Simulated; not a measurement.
# H6Cs2Be2NiLi2Sb, a composed functional +U: a self-consistent calculation at fixed positions

Program: an electronic-structure code (development build), plane waves with its own PAW datasets. The cell is a stack of two films. It was generated, and needn't be a real material.

## Input

Lengths are in Å, energies in eV and positions fractional. Keys for the starting density, mixing and convergence are left out.

```yaml
crystal:
  lattice:
    - [6.283172, 0.020438, -0.266384]
    - [-0.015968, -4.790716, 0.086185]
    - [-0.470645, -0.194896, 10.993947]
  atoms:
    - { symbol: H, position: [0.703487, 0.099045, 0.242729] }
    - { symbol: H, position: [0.196444, 0.408927, 0.050413] }
    - { symbol: Cs, position: [0.187077, 0.31176, 0.35462] }
    - { symbol: Cs, position: [0.68842, 0.753935, 0.682401] }
    - { symbol: H, position: [0.891687, 0.80235, 0.382642] }
    - { symbol: H, position: [0.389873, 0.244343, 0.639786] }
    - { symbol: H, position: [0.991421, 0.256123, 0.643901] }
    - { symbol: H, position: [0.501534, 0.800927, 0.383381] }
    - { symbol: Be, position: [0.694255, 0.881048, 0.333497] }
    - { symbol: Be, position: [0.192086, 0.143875, 0.68776] }
    - { symbol: Ni, position: [0.040221, 0.455677, 0.870162] }
    - { symbol: Li, position: [0.795268, 0.945007, 0.878669] }
    - { symbol: Sb, position: [0.280507, 0.939571, 0.873845] }
    - { symbol: Li, position: [0.538942, 0.442683, 0.872877] }
kpoints:
  mp_grid: { grid: [3, 4, 2], shift: [0.0, 0.0, 0.5] }
magnetization:
  spin_polarized: true
scf:
  occupations: { method: cold, width: 0.1388 }
hamiltonian:
  pseudopotentials: { kind: paw }
  xc: { exchange: { rpw86: 0.62, rpbe: 0.38 }, correlation: pbe }
  hubbard:
    projectors: atomic
    sites: [{ species: Ni, l: d, u: 7.63, j: 0.83 }]
basis:
  ecutwfc: 420
```

## Result

- Free energy: -24487.2031 eV per cell, -1749.0859 eV per atom (its zero depends on the PAW datasets)
- Energy extrapolated to zero smearing: -24487.2045 eV per cell
- Valence electrons: 67
- k-points at the start of the run: 12
- Spin: collinear
- Total spin moment of the cell: about -0.4 μB

Electrons near each atom are the smooth valence density's integral over a sphere (radii in Å: H 0.66, Cs 1.40, Be 1.31, Ni 1.38, Li 1.40, Sb 1.40). The spheres may overlap, only waves up to 11 Å⁻¹ are summed, and the values aren't ionic charges. The spin moments are the program's own, from other spheres that don't overlap.

| Atom | Electrons | Spin moment, μB |
|---|---|---|
| H 1 | 0.69 | 0.00 |
| H 2 | 0.52 | -0.35 |
| Cs 3 | 6.67 | 0.00 |
| Cs 4 | 6.73 | -0.03 |
| H 5 | 0.72 | 0.00 |
| H 6 | 0.69 | -0.01 |
| H 7 | 0.69 | 0.00 |
| H 8 | 0.70 | 0.00 |
| Be 9 | 2.24 | 0.00 |
| Be 10 | 2.17 | -0.01 |
| Ni 11 | 17.13 | 0.90 |
| Li 12 | 2.67 | -0.05 |
| Sb 13 | 13.18 | -0.06 |
| Li 14 | 2.54 | -0.08 |

Eigenvalues of the Hubbard occupation matrices (spin up; spin down):

- Ni 11 3d: 0.98 0.98 0.99 0.99 0.99; 0.05 0.96 0.97 0.99 0.99

Long-wave Fourier components of the smooth valence density, as its integral over the cell times exp(-iG·r), in electrons:

| h k l | d, Å | Re | Im |
|---|---|---|---|
| 0 0 1 | 10.959 | 14.5 | 26.8 |
| 1 0 0 | 6.266 | 12.1 | -13.9 |
| 1 0 -1 | 5.650 | 4.10 | -15.4 |
| 0 0 2 | 5.479 | -8.90 | 34.8 |
| 1 0 1 | 5.251 | 11.9 | -3.14 |
| 0 1 0 | 4.788 | -3.84 | -0.90 |
| 0 1 1 | 4.446 | -8.39 | -2.58 |
| 0 1 -1 | 4.332 | 1.52 | 2.95 |
| 1 0 -2 | 4.310 | -16.9 | -16.2 |
| 1 0 2 | 3.962 | 16.5 | 10.7 |
| 1 -1 0 | 3.813 | -7.09 | 6.47 |
| 1 1 0 | 3.797 | -22.4 | -9.28 |
| 1 -1 -1 | 3.693 | -18.3 | 5.88 |
| 0 1 2 | 3.671 | 1.42 | -5.68 |

This state isn't known to be the ground state.
